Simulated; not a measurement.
# Ba2CoWO6, r2SCAN +U: a self-consistent calculation at fixed positions

Program: an electronic-structure code (development build), plane waves with its own PAW datasets. The cell is a known structure type with other elements put in, at an estimated volume. It was generated, and needn't be a real material.

## Input

Lengths are in Å, energies in eV and positions fractional. Keys for the starting density, mixing and convergence are left out.

```yaml
crystal:
  lattice:
    - [0.0, 5.549896, 0.0]
    - [5.549896, 0.0, 0.0]
    - [2.774948, 2.774948, -4.307049]
  atoms:
    - { symbol: Ba, position: [0.75, 0.25, 0.5] }
    - { symbol: Ba, position: [0.25, 0.75, 0.5] }
    - { symbol: Co, position: [0.0, 0.0, 0.0], spin: 3.0 }
    - { symbol: W, position: [0.5, 0.5, 0.0], spin: 1.0 }
    - { symbol: O, position: [0.238, 0.272, 0.0] }
    - { symbol: O, position: [0.272, 0.762, 0.0] }
    - { symbol: O, position: [0.762, 0.728, 0.0] }
    - { symbol: O, position: [0.728, 0.238, 0.0] }
    - { symbol: O, position: [0.28, 0.28, 0.44] }
    - { symbol: O, position: [0.72, 0.72, 0.56] }
kpoints:
  mp_grid: { grid: [4, 4, 4], shift: [0.0, 0.0, 0.5] }
magnetization:
  spin_polarized: true
scf:
  occupations: { method: fermi_dirac }
hamiltonian:
  pseudopotentials: { kind: paw }
  xc: r2scan
  hubbard:
    projectors: all-electron-ortho-atomic
    sites:
      - { species: Co, l: d, u_eff: 1.31 }
      - { species: W, l: d, u_eff: 2.54 }
    double_counting: amf
basis:
  ecutwfc: 500
```

## Result

- Free energy: -30880.1969 eV per cell, -3088.0197 eV per atom (its zero depends on the PAW datasets)
- Energy extrapolated to zero smearing: -30880.1966 eV per cell
- Valence electrons: 87
- k-points at the start of the run: 32 (the crystal's symmetry wasn't imposed)
- Spin: collinear
- Total spin moment of the cell: about 3.0 μB

Electrons near each atom are the smooth valence density's integral over a sphere (radii in Å: Ba 1.40, Co 1.39, W 1.40, O 0.95). The spheres may overlap, only waves up to 11 Å⁻¹ are summed, and the values aren't ionic charges. The spin moments are the program's own, from other spheres that don't overlap.

| Atom | Electrons | Spin moment, μB |
|---|---|---|
| Ba 1 | 7.39 | 0.00 |
| Ba 2 | 7.39 | 0.00 |
| Co 3 | 16.51 | 2.54 |
| W 4 | 13.58 | 0.02 |
| O 5 | 5.79 | 0.05 |
| O 6 | 5.79 | 0.05 |
| O 7 | 5.79 | 0.05 |
| O 8 | 5.79 | 0.05 |
| O 9 | 5.79 | 0.03 |
| O 10 | 5.79 | 0.03 |

Long-wave Fourier components of the smooth valence density, as its integral over the cell times exp(-iG·r), in electrons:

| h k l | d, Å | Re | Im |
|---|---|---|---|
| 0 1 0 | 4.665 | 1.75 | 0.00 |
| 0 1 1 | 4.665 | 1.76 | 0.00 |
| 1 0 0 | 4.665 | 1.75 | 0.00 |
| 1 0 1 | 4.665 | 1.75 | 0.00 |
| 0 0 1 | 4.307 | 24.0 | 0.00 |
| 1 1 1 | 3.924 | 22.8 | 0.00 |
| 1 -1 0 | 3.924 | 22.8 | 0.00 |
| 1 1 0 | 2.901 | 17.0 | 0.00 |
| 1 1 2 | 2.901 | 17.0 | 0.00 |
| 1 -1 1 | 2.901 | 17.0 | 0.00 |
| 1 -1 -1 | 2.901 | 17.0 | 0.00 |
| 0 2 1 | 2.775 | 16.2 | 0.00 |
| 2 0 1 | 2.775 | 16.2 | 0.00 |
| 0 1 2 | 2.550 | 9.38 | 0.00 |

This state isn't known to be the ground state.
